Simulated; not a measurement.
# Cu2Sc2O4, r2SCAN +U: a self-consistent calculation at fixed positions

Program: an electronic-structure code (development build), plane waves with its own PAW datasets. The cell matches entry 4000164 of the Crystallography Open Database, at 1.005 times its volume per atom.

## Input

Lengths are in Å, energies in eV and positions fractional. Keys for the starting density, mixing and convergence are left out.

```yaml
crystal:
  lattice:
    - [3.23322037, 0.0, 0.0]
    - [-1.61661018, 2.80005399, 0.0]
    - [0.0, 0.0, 11.43322821]
  atoms:
    - { symbol: Cu, position: [0.3333, 0.6667, 0.25] }
    - { symbol: Cu, position: [0.6666, 0.3333, 0.75] }
    - { symbol: Sc, position: [0.0, 0.0, 0.0] }
    - { symbol: Sc, position: [0.0, 0.0, 0.5] }
    - { symbol: O, position: [0.3333, 0.6667, 0.08969] }
    - { symbol: O, position: [0.6666, 0.3333, 0.58969] }
    - { symbol: O, position: [0.3333, 0.6667, 0.41031] }
    - { symbol: O, position: [0.6667, 0.3334, 0.91031] }
kpoints:
  mp_grid: { grid: [6, 6, 2], shift: [0.0, 0.0, 0.0] }
magnetization:
  spin_polarized: true
scf:
  occupations: { method: cold, width: 0.0845 }
hamiltonian:
  pseudopotentials: { kind: paw }
  xc: r2scan
  hubbard: { projectors: atomic, sites: [{ species: Cu, l: d, u_eff: 5.08 }] }
basis:
  ecutwfc: 500
```

## Result

- Free energy: -19827.3777 eV per cell, -2478.4222 eV per atom (its zero depends on the PAW datasets)
- Energy extrapolated to zero smearing: -19827.3777 eV per cell
- Valence electrons: 84
- k-points at the start of the run: 40
- Spin: collinear, with every site's spin moment under 0.01 μB

Electrons near each atom are the smooth valence density's integral over a sphere (radii in Å: Cu 1.40, Sc 1.40, O 0.95). The spheres may overlap, only waves up to 11 Å⁻¹ are summed, and the values aren't ionic charges.

| Atom | Electrons |
|---|---|
| Cu 1 | 19.03 |
| Cu 2 | 19.03 |
| Sc 3 | 9.86 |
| Sc 4 | 9.86 |
| O 5 | 5.80 |
| O 6 | 5.80 |
| O 7 | 5.80 |
| O 8 | 5.80 |

Long-wave Fourier components of the smooth valence density, as its integral over the cell times exp(-iG·r), in electrons:

| h k l | d, Å | Re | Im |
|---|---|---|---|
| 0 0 2 | 5.717 | -7.21 | 0.00 |
| 0 0 4 | 2.858 | 29.7 | 0.00 |
| 0 1 0 | 2.800 | -11.0 | 0.00 |
| 1 0 0 | 2.800 | -11.0 | -0.01 |
| 1 -1 0 | 2.800 | -11.0 | -0.01 |
| 0 1 1 | 2.720 | 31.9 | 0.00 |
| 0 1 -1 | 2.720 | -31.9 | 0.00 |
| 1 0 1 | 2.720 | -31.9 | -0.01 |
| 1 0 -1 | 2.720 | 31.9 | 0.01 |
| 1 -1 1 | 2.720 | 31.9 | 0.01 |
| 1 -1 -1 | 2.720 | -31.9 | -0.01 |
| 0 1 2 | 2.515 | 20.6 | 0.00 |
| 0 1 -2 | 2.515 | 20.6 | 0.00 |
| 1 0 2 | 2.515 | 20.6 | 0.01 |

This state isn't known to be the ground state.
